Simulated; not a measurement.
# H3LiNi, PBE: a self-consistent calculation at fixed positions

Program: an electronic-structure code (development build), plane waves with its own PAW datasets. The cell is a known structure type with other elements put in, at an estimated volume. It was generated, and needn't be a real material.

## Input

Lengths are in Å, energies in eV and positions fractional. Keys for the starting density, mixing and convergence are left out.

```yaml
crystal:
  lattice:
    - [3.197264, 0.0, 0.0]
    - [0.0, 3.197264, 0.0]
    - [0.0, 0.0, 3.197264]
  atoms:
    - { symbol: H, position: [0.5, 0.0, 0.0] }
    - { symbol: H, position: [0.0, 0.5, 0.0] }
    - { symbol: H, position: [0.0, 0.0, 0.5] }
    - { symbol: Li, position: [0.5, 0.5, 0.5] }
    - { symbol: Ni, position: [0.0, 0.0, 0.0] }
kpoints:
  mp_grid: { grid: [6, 6, 6], shift: [0.5, 0.5, 0.5] }
magnetization:
  spin_polarized: false
scf:
  occupations: { method: methfessel_paxton, width: 0.0401 }
  lower_state_search: "off"
hamiltonian:
  pseudopotentials: { kind: paw }
  xc: pbe
basis:
  ecutwfc: 420
```

## Result

- Free energy: -6093.2429 eV per cell, -1218.6486 eV per atom (its zero depends on the PAW datasets)
- Energy extrapolated to zero smearing: -6093.2426 eV per cell
- Valence electrons: 24
- k-points at the start of the run: 10
- Spin: not polarised

Electrons near each atom are the smooth valence density's integral over a sphere (radii in Å: H 0.66, Li 1.40, Ni 1.38). The spheres may overlap, only waves up to 11 Å⁻¹ are summed, and the values aren't ionic charges.

| Atom | Electrons |
|---|---|
| H 1 | 0.73 |
| H 2 | 0.73 |
| H 3 | 0.73 |
| Li 4 | 2.79 |
| Ni 5 | 18.40 |

Long-wave Fourier components of the smooth valence density, as its integral over the cell times exp(-iG·r), in electrons:

| h k l | d, Å | Re | Im |
|---|---|---|---|
| 0 0 1 | 3.197 | 12.8 | 0.00 |
| 0 1 0 | 3.197 | 12.8 | 0.00 |
| 1 0 0 | 3.197 | 12.8 | 0.00 |
| 0 1 1 | 2.261 | 12.5 | 0.00 |
| 0 1 -1 | 2.261 | 12.5 | 0.00 |
| 1 0 1 | 2.261 | 12.5 | 0.00 |
| 1 0 -1 | 2.261 | 12.5 | 0.00 |
| 1 1 0 | 2.261 | 12.5 | 0.00 |
| 1 -1 0 | 2.261 | 12.5 | 0.00 |
| 1 1 1 | 1.846 | 7.15 | 0.00 |
| 1 1 -1 | 1.846 | 7.15 | 0.00 |
| 1 -1 1 | 1.846 | 7.15 | 0.00 |
| 1 -1 -1 | 1.846 | 7.15 | 0.00 |
| 0 0 2 | 1.599 | 10.6 | 0.00 |

This state isn't known to be the ground state.
